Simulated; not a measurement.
# Eu2Mo2K2C6, r2SCAN: a self-consistent calculation at fixed positions

Program: an electronic-structure code (development build), plane waves with its own PAW datasets. The cell is a known structure type with other elements put in, at an estimated volume. It was generated, and needn't be a real material.

## Input

Lengths are in Å, energies in eV and positions fractional. Keys for the starting density, mixing and convergence are left out.

```yaml
crystal:
  lattice:
    - [0.0, 3.968314, 0.0]
    - [6.609908, -1.984157, 0.0]
    - [1.865719, 0.0, -7.182143]
  atoms:
    - { symbol: Eu, position: [0.65042, 0.30084, 0.92262] }
    - { symbol: Eu, position: [0.34958, 0.69916, 0.07738] }
    - { symbol: Mo, position: [0.007, 0.014, 0.22078] }
    - { symbol: Mo, position: [0.993, 0.986, 0.77922] }
    - { symbol: K, position: [0.35653, 0.71306, 0.56387] }
    - { symbol: K, position: [0.64347, 0.28694, 0.43613] }
    - { symbol: C, position: [0.8305, 0.661, 0.869] }
    - { symbol: C, position: [0.1695, 0.339, 0.131] }
    - { symbol: C, position: [0.4938, 0.9876, 0.8054] }
    - { symbol: C, position: [0.5062, 0.0124, 0.1946] }
    - { symbol: C, position: [0.1523, 0.3046, 0.726] }
    - { symbol: C, position: [0.8477, 0.6954, 0.274] }
kpoints:
  mp_grid: { grid: [5, 3, 3], shift: [0.5, 0.5, 0.5] }
magnetization:
  spin_polarized: false
scf:
  occupations: { method: fermi_dirac }
  lower_state_search: standard
hamiltonian:
  pseudopotentials: { kind: paw }
  xc: r2scan
total_charge: 2
basis:
  ecutwfc: 500
```

## Result

- Free energy: -32087.2560 eV per cell, -2673.9380 eV per atom (its zero depends on the PAW datasets)
- Energy extrapolated to zero smearing: -32087.1236 eV per cell
- Valence electrons: 102
- k-points at the start of the run: 23
- Spin: not polarised

Electrons near each atom are the smooth valence density's integral over a sphere (radii in Å: Eu 1.40, Mo 1.40, K 1.40, C 1.06). The spheres may overlap, only waves up to 11 Å⁻¹ are summed, and the values aren't ionic charges.

| Atom | Electrons |
|---|---|
| Eu 1 | 14.87 |
| Eu 2 | 14.87 |
| Mo 3 | 13.03 |
| Mo 4 | 13.03 |
| K 5 | 7.91 |
| K 6 | 7.91 |
| C 7 | 3.52 |
| C 8 | 3.52 |
| C 9 | 3.81 |
| C 10 | 3.81 |
| C 11 | 3.48 |
| C 12 | 3.48 |

Long-wave Fourier components of the smooth valence density, as its integral over the cell times exp(-iG·r), in electrons:

| h k l | d, Å | Re | Im |
|---|---|---|---|
| 0 0 1 | 7.182 | 23.0 | 0.00 |
| 0 1 0 | 6.398 | 12.1 | 0.00 |
| 0 1 1 | 5.515 | 6.23 | 0.00 |
| 0 1 -1 | 4.273 | -5.81 | 0.00 |
| 1 0 0 | 3.790 | -2.02 | 0.00 |
| 1 -1 0 | 3.790 | -2.02 | 0.00 |
| 0 0 2 | 3.591 | -6.05 | 0.00 |
| 0 1 2 | 3.534 | -6.13 | 0.00 |
| 1 0 1 | 3.460 | -6.05 | 0.00 |
| 1 -1 -1 | 3.460 | -6.05 | 0.00 |
| 1 0 -1 | 3.253 | 2.29 | 0.00 |
| 1 -1 1 | 3.253 | 2.29 | 0.00 |
| 0 2 1 | 3.240 | -8.60 | 0.00 |
| 0 2 0 | 3.199 | -11.0 | 0.00 |

This state isn't known to be the ground state.
